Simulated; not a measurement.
# ScTiO3, a composed functional: a self-consistent calculation at fixed positions

Program: an electronic-structure code (development build), plane waves with its own PAW datasets. The cell is a known structure type with other elements put in, at an estimated volume. It was generated, and needn't be a real material.

## Input

Lengths are in Å, energies in eV and positions fractional. Keys for the starting density, mixing and convergence are left out.

```yaml
crystal:
  lattice:
    - [3.70912826, 0.0, 0.0]
    - [0.0, 3.70912826, 0.0]
    - [0.0, 0.0, 3.70912826]
  atoms:
    - { symbol: Sc, position: [0.5, 0.5, 0.5] }
    - { symbol: Ti, position: [0.0, 0.0, 0.0] }
    - { symbol: O, position: [0.5, 0.0, 0.0] }
    - { symbol: O, position: [0.0, 0.5, 0.0] }
    - { symbol: O, position: [0.0, 0.0, 0.5] }
kpoints:
  mp_grid: { grid: [5, 5, 5], shift: [0.0, 0.0, 0.0] }
magnetization:
  spin_polarized: false
scf:
  occupations: { method: fermi_dirac, width: 0.0402 }
  lower_state_search: "off"
hamiltonian:
  pseudopotentials: { kind: paw }
  xc: { exchange: { pbe: 0.28, rpw86: 0.72 }, correlation: lyp }
basis:
  ecutwfc: 420
```

## Result

- Free energy: -6389.5315 eV per cell, -1277.9063 eV per atom (its zero depends on the PAW datasets)
- Energy extrapolated to zero smearing: -6389.5238 eV per cell
- Valence electrons: 41
- k-points at the start of the run: 10
- Spin: not polarised

Electrons near each atom are the smooth valence density's integral over a sphere (radii in Å: Sc 1.40, Ti 1.40, O 0.95). The spheres may overlap, only waves up to 11 Å⁻¹ are summed, and the values aren't ionic charges.

| Atom | Electrons |
|---|---|
| Sc 1 | 9.32 |
| Ti 2 | 13.23 |
| O 3 | 5.85 |
| O 4 | 5.85 |
| O 5 | 5.85 |

Long-wave Fourier components of the smooth valence density, as the integral over the cell of the density times exp(-iG·r), in electrons:

| h k l | d, Å | Re | Im |
|---|---|---|---|
| 0 0 1 | 3.709 | 6.10 | 0.00 |
| 0 1 0 | 3.709 | 6.10 | 0.00 |
| 1 0 0 | 3.709 | 6.10 | 0.00 |
| 0 1 1 | 2.623 | 7.96 | 0.00 |
| 0 1 -1 | 2.623 | 7.96 | 0.00 |
| 1 0 1 | 2.623 | 7.96 | 0.00 |
| 1 0 -1 | 2.623 | 7.96 | 0.00 |
| 1 1 0 | 2.623 | 7.96 | 0.00 |
| 1 -1 0 | 2.623 | 7.96 | 0.00 |
| 1 1 1 | 2.142 | -9.35 | 0.00 |
| 1 1 -1 | 2.142 | -9.35 | 0.00 |
| 1 -1 1 | 2.142 | -9.35 | 0.00 |
| 1 -1 -1 | 2.142 | -9.35 | 0.00 |
| 0 0 2 | 1.855 | 16.3 | 0.00 |

This state isn't known to be the ground state.
